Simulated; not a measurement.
# Au3Zr, PBE: a self-consistent calculation at fixed positions

Program: an electronic-structure code (development build), plane waves with its own PAW datasets. The cell is a crystal's, with a point defect. It was generated, and needn't be a real material.

## Input

Lengths are in Å, energies in eV and positions fractional. Keys for the starting density, mixing and convergence are left out.

```yaml
crystal:
  lattice:
    - [4.237365, -0.02586, -0.051496]
    - [-0.02586, 4.197094, -0.026961]
    - [-0.051496, -0.026961, 4.259398]
  atoms:
    - { symbol: Au, position: [0.952299, 0.505473, 0.558712] }
    - { symbol: Au, position: [0.468691, 0.052539, 0.558247] }
    - { symbol: Au, position: [0.430493, 0.546977, 0.969456] }
    - { symbol: Zr, position: [0.972609, 0.011227, 0.043649] }
kpoints:
  mp_grid: { grid: [4, 4, 4], shift: [0.5, 0.0, 0.5] }
magnetization:
  spin_polarized: false
scf:
  occupations: { method: fermi_dirac }
  lower_state_search: "off"
hamiltonian:
  pseudopotentials: { kind: paw }
  xc: pbe
basis:
  ecutwfc: 420
```

## Result

- Free energy: -43632.4011 eV per cell, -10908.1003 eV per atom (its zero depends on the PAW datasets)
- Energy extrapolated to zero smearing: -43632.3246 eV per cell
- Valence electrons: 69
- k-points at the start of the run: 32
- Spin: not polarised

Electrons near each atom are the smooth valence density's integral over a sphere (radii in Å: Au 1.40, Zr 1.40). The spheres may overlap, only waves up to 11 Å⁻¹ are summed, and the values aren't ionic charges.

| Atom | Electrons |
|---|---|
| Au 1 | 17.95 |
| Au 2 | 17.94 |
| Au 3 | 17.99 |
| Zr 4 | 9.88 |

Long-wave Fourier components of the smooth valence density, as its integral over the cell times exp(-iG·r), in electrons:

| h k l | d, Å | Re | Im |
|---|---|---|---|
| 0 0 1 | 4.258 | -5.32 | 11.2 |
| 1 0 0 | 4.236 | -5.83 | -3.41 |
| 0 1 0 | 4.197 | -6.87 | -0.52 |
| 1 0 -1 | 3.040 | -5.38 | -1.41 |
| 0 1 -1 | 3.009 | -5.27 | 10.1 |
| 1 -1 0 | 3.000 | -6.82 | -0.46 |
| 0 1 1 | 2.970 | -4.33 | 2.21 |
| 1 0 1 | 2.967 | -3.77 | -8.53 |
| 1 1 0 | 2.963 | -5.46 | 0.71 |
| 1 1 -1 | 2.462 | 30.5 | 9.02 |
| 1 -1 -1 | 2.462 | 25.2 | 20.6 |
| 1 -1 1 | 2.443 | 28.8 | 8.50 |
| 1 1 1 | 2.403 | 30.2 | -3.11 |
| 0 0 2 | 2.129 | 21.8 | -9.40 |

This state isn't known to be the ground state.
